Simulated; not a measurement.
# NC2H6F, PBE: a self-consistent calculation at fixed positions

Program: an electronic-structure code (development build), plane waves with its own PAW datasets. The system is an isolated atom, molecule or cluster in a periodic box.

## Input

Lengths are in Å, energies in eV and positions fractional. Keys for the starting density, mixing and convergence are left out.

```yaml
crystal:
  lattice:
    - [12.629712, 0.0, 0.0]
    - [0.0, 12.466439, 0.0]
    - [0.0, 0.0, 13.157645]
  atoms:
    - { symbol: "N", position: [0.545509993, 0.543013966, 0.492745415] }
    - { symbol: C, position: [0.442994025, 0.500953844, 0.430833664] }
    - { symbol: C, position: [0.543509225, 0.50332211, 0.59436444] }
    - { symbol: H, position: [0.53903826, 0.61318427, 0.484698654] }
    - { symbol: H, position: [0.427276305, 0.529205579, 0.366495271] }
    - { symbol: F, position: [0.44335799, 0.38681573, 0.432494351] }
    - { symbol: H, position: [0.381815082, 0.512847213, 0.480109269] }
    - { symbol: H, position: [0.618184918, 0.528130394, 0.633504729] }
    - { symbol: H, position: [0.479824025, 0.531352827, 0.629740703] }
    - { symbol: H, position: [0.537852153, 0.417730249, 0.59952072] }
kpoints:
  mp_grid: { grid: [1, 1, 1], shift: [0.0, 0.0, 0.0] }
magnetization:
  spin_polarized: false
scf:
  occupations: { method: methfessel_paxton, width: 0.0901 }
  lower_state_search: "off"
hamiltonian:
  pseudopotentials: { kind: paw }
  xc: pbe
basis:
  ecutwfc: 420
```

## Result

- Free energy: -1787.8699 eV per cell, -178.7870 eV per atom (its zero depends on the PAW datasets)
- Energy extrapolated to zero smearing: -1787.8699 eV per cell
- Valence electrons: 26
- k-points at the start of the run: 1
- Spin: not polarised

Electrons near each atom are the smooth valence density's integral over a sphere (radii in Å: N 1.02, C 1.06, H 0.66, F 0.96). The spheres may overlap, only waves up to 11 Å⁻¹ are summed, and the values aren't ionic charges.

| Atom | Electrons |
|---|---|
| N 1 | 5.51 |
| C 2 | 4.82 |
| C 3 | 4.88 |
| H 4 | 1.26 |
| H 5 | 1.10 |
| F 6 | 6.78 |
| H 7 | 1.00 |
| H 8 | 0.84 |
| H 9 | 1.02 |
| H 10 | 0.90 |

Long-wave Fourier components of the smooth valence density, as its integral over the cell times exp(-iG·r), in electrons:

| h k l | d, Å | Re | Im |
|---|---|---|---|
| 0 0 1 | 13.158 | -22.7 | -1.52 |
| 1 0 0 | 12.630 | -23.6 | -1.33 |
| 0 1 0 | 12.466 | -23.1 | -2.50 |
| 1 0 1 | 9.111 | 17.8 | 2.61 |
| 1 0 -1 | 9.111 | 23.5 | -0.14 |
| 0 1 1 | 9.050 | 18.4 | 3.02 |
| 0 1 -1 | 9.050 | 21.7 | 1.31 |
| 1 1 0 | 8.872 | 19.0 | 3.17 |
| 1 -1 0 | 8.872 | 22.9 | -1.49 |
| 1 1 1 | 7.356 | -12.4 | -2.98 |
| 1 1 -1 | 7.356 | -20.5 | -2.66 |
| 1 -1 1 | 7.356 | -19.0 | -0.17 |
| 1 -1 -1 | 7.356 | -21.1 | 2.58 |
| 0 0 2 | 6.579 | 14.5 | 3.52 |

This state isn't known to be the ground state.
